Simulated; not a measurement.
# Se6, r2SCAN: a self-consistent calculation at fixed positions

Program: an electronic-structure code (development build), plane waves with its own PAW datasets. The cell is a known structure type with other elements put in, then strained and with its atoms displaced. It was generated, and needn't be a real material.

## Input

Lengths are in Å, energies in eV and positions fractional. Keys for the starting density, mixing and convergence are left out.

```yaml
crystal:
  lattice:
    - [6.072867, 3.224034, 1.430754]
    - [-6.139393, 3.234942, 1.659101]
    - [-0.023817, -6.530911, 1.702388]
  atoms:
    - { symbol: Se, position: [0.273775, 0.170141, 0.937448] }
    - { symbol: Se, position: [0.870281, 0.234353, 0.108849] }
    - { symbol: Se, position: [0.154849, 0.921375, 0.264443] }
    - { symbol: Se, position: [0.778745, 0.882216, 0.100714] }
    - { symbol: Se, position: [0.064138, 0.731312, 0.835626] }
    - { symbol: Se, position: [0.812767, 0.065953, 0.735002] }
kpoints:
  mp_grid: { grid: [4, 4, 4], shift: [0.5, 0.5, 0.0] }
magnetization:
  spin_polarized: false
scf:
  occupations: { method: fermi_dirac }
  lower_state_search: "off"
hamiltonian:
  pseudopotentials: { kind: paw }
  xc: r2scan
basis:
  ecutwfc: 500
```

## Result

- Free energy: -32867.4737 eV per cell, -5477.9123 eV per atom (its zero depends on the PAW datasets)
- Energy extrapolated to zero smearing: -32867.4730 eV per cell
- Valence electrons: 96
- k-points at the start of the run: 32
- Spin: not polarised

Electrons near each atom are the smooth valence density's integral over a sphere (radii in Å: Se 1.40). The spheres may overlap, only waves up to 11 Å⁻¹ are summed, and the values aren't ionic charges.

| Atom | Electrons |
|---|---|
| Se 1 | 14.92 |
| Se 2 | 15.37 |
| Se 3 | 15.11 |
| Se 4 | 15.22 |
| Se 5 | 15.01 |
| Se 6 | 15.22 |

Long-wave Fourier components of the smooth valence density, as its integral over the cell times exp(-iG·r), in electrons:

| h k l | d, Å | Re | Im |
|---|---|---|---|
| 1 -1 0 | 6.103 | 7.56 | -1.56 |
| 0 1 -1 | 5.747 | 10.8 | -2.14 |
| 1 0 -1 | 5.734 | 12.8 | 3.02 |
| 0 1 0 | 4.372 | 38.9 | -1.70 |
| 0 0 1 | 4.352 | 36.7 | 0.31 |
| 1 0 0 | 4.266 | 33.2 | 5.51 |
| 1 -1 -1 | 3.600 | 9.18 | 4.39 |
| 1 -1 1 | 3.490 | 4.88 | -2.78 |
| 1 -2 1 | 3.454 | -26.2 | -3.51 |
| 2 -1 -1 | 3.445 | -27.9 | 0.56 |
| 1 1 -1 | 3.365 | 11.7 | 9.48 |
| 1 1 -2 | 3.252 | -24.8 | -1.57 |
| 1 -2 0 | 3.110 | -5.63 | 3.44 |
| 2 -2 0 | 3.051 | -23.0 | -4.18 |

This state isn't known to be the ground state.
